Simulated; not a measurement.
# CH4, PBE: a self-consistent calculation at fixed positions

Program: an electronic-structure code (development build), plane waves with its own PAW datasets. The system is an isolated atom, molecule or cluster in a periodic box.

## Input

Lengths are in Å, energies in eV and positions fractional. Keys for the starting density, mixing and convergence are left out.

```yaml
crystal:
  lattice:
    - [13.445763, 0.0, 0.0]
    - [0.0, 13.410437, 0.0]
    - [0.0, 0.0, 13.374385]
  atoms:
    - { symbol: C, position: [0.494775289, 0.503039923, 0.5191512] }
    - { symbol: H, position: [0.510866623, 0.509399985, 0.438534504] }
    - { symbol: H, position: [0.469685887, 0.562644419, 0.551975371] }
    - { symbol: H, position: [0.563793473, 0.478327166, 0.561465496] }
    - { symbol: H, position: [0.436206527, 0.437355581, 0.519350842] }
kpoints:
  mp_grid: { grid: [1, 1, 1], shift: [0.0, 0.0, 0.0] }
magnetization:
  spin_polarized: false
scf:
  occupations: { method: fermi_dirac }
  lower_state_search: "off"
hamiltonian:
  pseudopotentials: { kind: paw }
  xc: pbe
basis:
  ecutwfc: 420
```

## Result

- Free energy: -315.2261 eV per cell, -63.0452 eV per atom (its zero depends on the PAW datasets)
- Energy extrapolated to zero smearing: -315.2261 eV per cell
- Valence electrons: 8
- k-points at the start of the run: 1
- Spin: not polarised

Electrons near each atom are the smooth valence density's integral over a sphere (radii in Å: C 1.06, H 0.66). The spheres may overlap, only waves up to 11 Å⁻¹ are summed, and the values aren't ionic charges.

| Atom | Electrons |
|---|---|
| C 1 | 4.58 |
| H 2 | 0.85 |
| H 3 | 1.03 |
| H 4 | 0.82 |
| H 5 | 0.77 |

Long-wave Fourier components of the smooth valence density, as its integral over the cell times exp(-iG·r), in electrons:

| h k l | d, Å | Re | Im |
|---|---|---|---|
| 1 0 0 | 13.446 | -7.63 | -0.25 |
| 0 1 0 | 13.410 | -7.65 | 0.00 |
| 0 0 1 | 13.374 | -7.58 | 0.90 |
| 1 1 0 | 9.495 | 7.28 | 0.18 |
| 1 -1 0 | 9.495 | 7.32 | 0.23 |
| 1 0 1 | 9.482 | 7.24 | -0.58 |
| 1 0 -1 | 9.482 | 7.23 | 1.09 |
| 0 1 1 | 9.470 | 7.25 | -0.83 |
| 0 1 -1 | 9.470 | 7.25 | 0.86 |
| 1 1 1 | 7.742 | -6.89 | 0.61 |
| 1 1 -1 | 7.742 | -6.90 | -1.01 |
| 1 -1 1 | 7.742 | -6.96 | 0.54 |
| 1 -1 -1 | 7.742 | -6.94 | -1.00 |
| 2 0 0 | 6.723 | 6.64 | 0.45 |

This state isn't known to be the ground state.
